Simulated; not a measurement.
# Ba3Mn3O9, r2SCAN: a self-consistent calculation at fixed positions

Program: an electronic-structure code (development build), plane waves with its own PAW datasets. The cell is strained, with displaced atoms. It was generated, and needn't be a real material.

## Input

Lengths are in Å, energies in eV and positions fractional. Keys for the starting density, mixing and convergence are left out.

```yaml
crystal:
  lattice:
    - [2.789672, 4.901816, 0.035683]
    - [-2.850407, 4.936881, 0.035419]
    - [0.02057, -3.228928, 7.042498]
  atoms:
    - { symbol: Ba, position: [0.987577, 0.02398, 0.02482] }
    - { symbol: Ba, position: [0.227913, 0.246011, 0.673724] }
    - { symbol: Ba, position: [0.772798, 0.793601, 0.363931] }
    - { symbol: Mn, position: [0.5015, 0.505291, 0.509452] }
    - { symbol: Mn, position: [0.39191, 0.378115, 0.162509] }
    - { symbol: Mn, position: [0.670898, 0.60611, 0.868154] }
    - { symbol: O, position: [0.662338, 0.285553, 0.665211] }
    - { symbol: O, position: [0.717627, 0.713902, 0.658308] }
    - { symbol: O, position: [0.229299, 0.727671, 0.673404] }
    - { symbol: O, position: [0.275456, 0.74246, 0.341979] }
    - { symbol: O, position: [0.732295, 0.27757, 0.303727] }
    - { symbol: O, position: [0.299114, 0.286836, 0.32315] }
    - { symbol: O, position: [0.489824, 0.541077, 0.997478] }
    - { symbol: O, position: [0.007478, 0.489048, 0.006622] }
    - { symbol: O, position: [0.495783, 0.996635, 0.985074] }
kpoints:
  mp_grid: { grid: [4, 4, 3], shift: [0.5, 0.5, 0.0] }
magnetization:
  spin_polarized: false
scf:
  occupations: { method: cold, width: 0.0432 }
  lower_state_search: "off"
hamiltonian:
  pseudopotentials: { kind: paw }
  xc: r2scan
basis:
  ecutwfc: 500
```

## Result

- Free energy: -34730.9861 eV per cell, -2315.3991 eV per atom (its zero depends on the PAW datasets)
- Energy extrapolated to zero smearing: -34730.9849 eV per cell
- Valence electrons: 129
- k-points at the start of the run: 24
- Spin: not polarised

Electrons near each atom are the smooth valence density's integral over a sphere (radii in Å: Ba 1.40, Mn 1.40, O 0.95). The spheres may overlap, only waves up to 11 Å⁻¹ are summed, and the values aren't ionic charges.

| Atom | Electrons |
|---|---|
| Ba 1 | 7.39 |
| Ba 2 | 7.39 |
| Ba 3 | 7.39 |
| Mn 4 | 16.18 |
| Mn 5 | 15.91 |
| Mn 6 | 15.78 |
| O 7 | 5.77 |
| O 8 | 5.67 |
| O 9 | 5.61 |
| O 10 | 5.69 |
| O 11 | 5.75 |
| O 12 | 5.72 |
| O 13 | 5.66 |
| O 14 | 5.75 |
| O 15 | 5.67 |

Long-wave Fourier components of the smooth valence density, as its integral over the cell times exp(-iG·r), in electrons:

| h k l | d, Å | Re | Im |
|---|---|---|---|
| 0 0 1 | 7.066 | 2.63 | -1.05 |
| 0 1 0 | 4.799 | -34.3 | -0.27 |
| 1 1 -1 | 4.776 | -34.2 | -0.51 |
| 1 0 0 | 4.751 | -32.2 | 2.33 |
| 1 1 0 | 4.486 | 12.5 | 1.90 |
| 0 1 -1 | 4.450 | 16.6 | 0.08 |
| 1 0 -1 | 4.411 | 18.2 | 0.90 |
| 0 1 1 | 3.618 | -11.3 | -3.35 |
| 1 0 1 | 3.598 | -8.19 | 3.86 |
| 1 1 -2 | 3.579 | -10.8 | -1.43 |
| 0 0 2 | 3.533 | 4.71 | -1.48 |
| 1 1 1 | 3.234 | 6.95 | -8.23 |
| 0 1 -2 | 3.200 | 9.03 | 5.95 |
| 1 0 -2 | 3.185 | 8.18 | 2.02 |

This state isn't known to be the ground state.
